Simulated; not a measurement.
# Ni4Pr2, a composed functional: a self-consistent calculation at fixed positions

Program: an electronic-structure code (development build), plane waves with its own PAW datasets. The cell is a known structure type with other elements put in, at an estimated volume. It was generated, and needn't be a real material.

## Input

Lengths are in Å, energies in eV and positions fractional. Keys for the starting density, mixing and convergence are left out.

```yaml
crystal:
  lattice:
    - [-5.531177, 0.0, 0.0]
    - [0.0, 0.0, 4.069366]
    - [0.0, 4.780517, 2.034683]
  atoms:
    - { symbol: Ni, position: [0.75, 0.62, 0.76] }
    - { symbol: Ni, position: [0.25, 0.38, 0.24] }
    - { symbol: Ni, position: [0.0, 0.0, 0.0] }
    - { symbol: Ni, position: [0.5, 0.0, 0.0] }
    - { symbol: Pr, position: [0.75, 0.33, 0.34] }
    - { symbol: Pr, position: [0.25, 0.67, 0.66] }
kpoints:
  mp_grid: { grid: [3, 5, 4], shift: [0.5, 0.5, 0.5] }
magnetization:
  spin_polarized: false
scf:
  occupations: { method: fermi_dirac }
  lower_state_search: "off"
hamiltonian:
  pseudopotentials: { kind: paw }
  xc: { exchange: pbe, correlation: pbe }
basis:
  ecutwfc: 420
```

## Result

- Free energy: -37228.8656 eV per cell, -6204.8109 eV per atom (its zero depends on the PAW datasets)
- Energy extrapolated to zero smearing: -37228.5035 eV per cell
- Valence electrons: 98
- k-points at the start of the run: 20
- Spin: not polarised

Electrons near each atom are the smooth valence density's integral over a sphere (radii in Å: Ni 1.38, Pr 1.40). The spheres may overlap, only waves up to 11 Å⁻¹ are summed, and the values aren't ionic charges.

| Atom | Electrons |
|---|---|
| Ni 1 | 17.64 |
| Ni 2 | 17.64 |
| Ni 3 | 17.47 |
| Ni 4 | 17.47 |
| Pr 5 | 10.49 |
| Pr 6 | 10.49 |

Long-wave Fourier components of the smooth valence density, as its integral over the cell times exp(-iG·r), in electrons:

| h k l | d, Å | Re | Im |
|---|---|---|---|
| 0 0 1 | 4.780 | 24.3 | 0.00 |
| 0 1 0 | 3.744 | 1.04 | 0.00 |
| 0 1 1 | 3.744 | 1.04 | 0.00 |
| 1 0 1 | 3.617 | -17.6 | 0.00 |
| 1 0 -1 | 3.617 | 17.6 | 0.00 |
| 1 1 0 | 3.101 | -8.71 | 0.00 |
| 1 1 1 | 3.101 | 8.71 | 0.00 |
| 1 -1 0 | 3.101 | 8.71 | 0.00 |
| 1 -1 -1 | 3.101 | -8.71 | 0.00 |
| 2 0 0 | 2.766 | -9.86 | 0.00 |
| 0 1 2 | 2.509 | 48.6 | 0.00 |
| 0 1 -1 | 2.509 | 48.6 | 0.00 |
| 2 0 1 | 2.394 | 26.5 | 0.00 |
| 2 0 -1 | 2.394 | 26.5 | 0.00 |

This state isn't known to be the ground state.
